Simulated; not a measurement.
# CsTiBr3, r2SCAN: a self-consistent calculation at fixed positions

Program: an electronic-structure code (development build), plane waves with its own PAW datasets. The cell is a known structure type with other elements put in, then strained and with its atoms displaced. It was generated, and needn't be a real material.

## Input

Lengths are in Å, energies in eV and positions fractional. Keys for the starting density, mixing and convergence are left out.

```yaml
crystal:
  lattice:
    - [5.749559, -0.004013, 0.014652]
    - [-0.004013, 5.771142, 0.015253]
    - [0.014652, 0.015253, 5.751452]
  atoms:
    - { symbol: Cs, position: [0.955878, 0.96439, 0.988624] }
    - { symbol: Ti, position: [0.484864, 0.550109, 0.499563] }
    - { symbol: Br, position: [0.973879, 0.517764, 0.508228] }
    - { symbol: Br, position: [0.490336, 0.007175, 0.50158] }
    - { symbol: Br, position: [0.476721, 0.498911, 0.997268] }
kpoints:
  mp_grid: { grid: [3, 3, 3], shift: [0.0, 0.5, 0.5] }
magnetization:
  spin_polarized: false
scf:
  occupations: { method: cold, width: 0.0647 }
  lower_state_search: "off"
hamiltonian:
  pseudopotentials: { kind: paw }
  xc: r2scan
basis:
  ecutwfc: 500
```

## Result

- Free energy: -16575.2521 eV per cell, -3315.0504 eV per atom (its zero depends on the PAW datasets)
- Energy extrapolated to zero smearing: -16575.2525 eV per cell
- Valence electrons: 42
- k-points at the start of the run: 14
- Spin: not polarised

Electrons near each atom are the smooth valence density's integral over a sphere (radii in Å: Cs 1.40, Ti 1.40, Br 1.40). The spheres may overlap, only waves up to 11 Å⁻¹ are summed, and the values aren't ionic charges.

| Atom | Electrons |
|---|---|
| Cs 1 | 6.67 |
| Ti 2 | 10.41 |
| Br 3 | 6.09 |
| Br 4 | 6.10 |
| Br 5 | 6.08 |

Long-wave Fourier components of the smooth valence density, as the integral over the cell of the density times exp(-iG·r), in electrons:

| h k l | d, Å | Re | Im |
|---|---|---|---|
| 0 1 0 | 5.771 | -8.87 | 4.89 |
| 0 0 1 | 5.751 | -9.23 | 0.87 |
| 1 0 0 | 5.750 | -9.47 | 0.56 |
| 0 1 1 | 4.085 | 8.31 | -1.92 |
| 1 0 1 | 4.077 | 8.77 | 1.46 |
| 1 -1 0 | 4.076 | 8.43 | 2.71 |
| 1 1 0 | 4.070 | 8.16 | 0.68 |
| 0 1 -1 | 4.063 | 8.46 | -2.11 |
| 1 0 -1 | 4.056 | 8.98 | 0.55 |
| 1 1 1 | 3.334 | 5.71 | 4.31 |
| 1 -1 -1 | 3.326 | 6.51 | -1.27 |
| 1 -1 1 | 3.325 | 6.59 | -1.08 |
| 1 1 -1 | 3.311 | 5.85 | 4.16 |
| 0 2 0 | 2.885 | 16.0 | -3.76 |

This state isn't known to be the ground state.
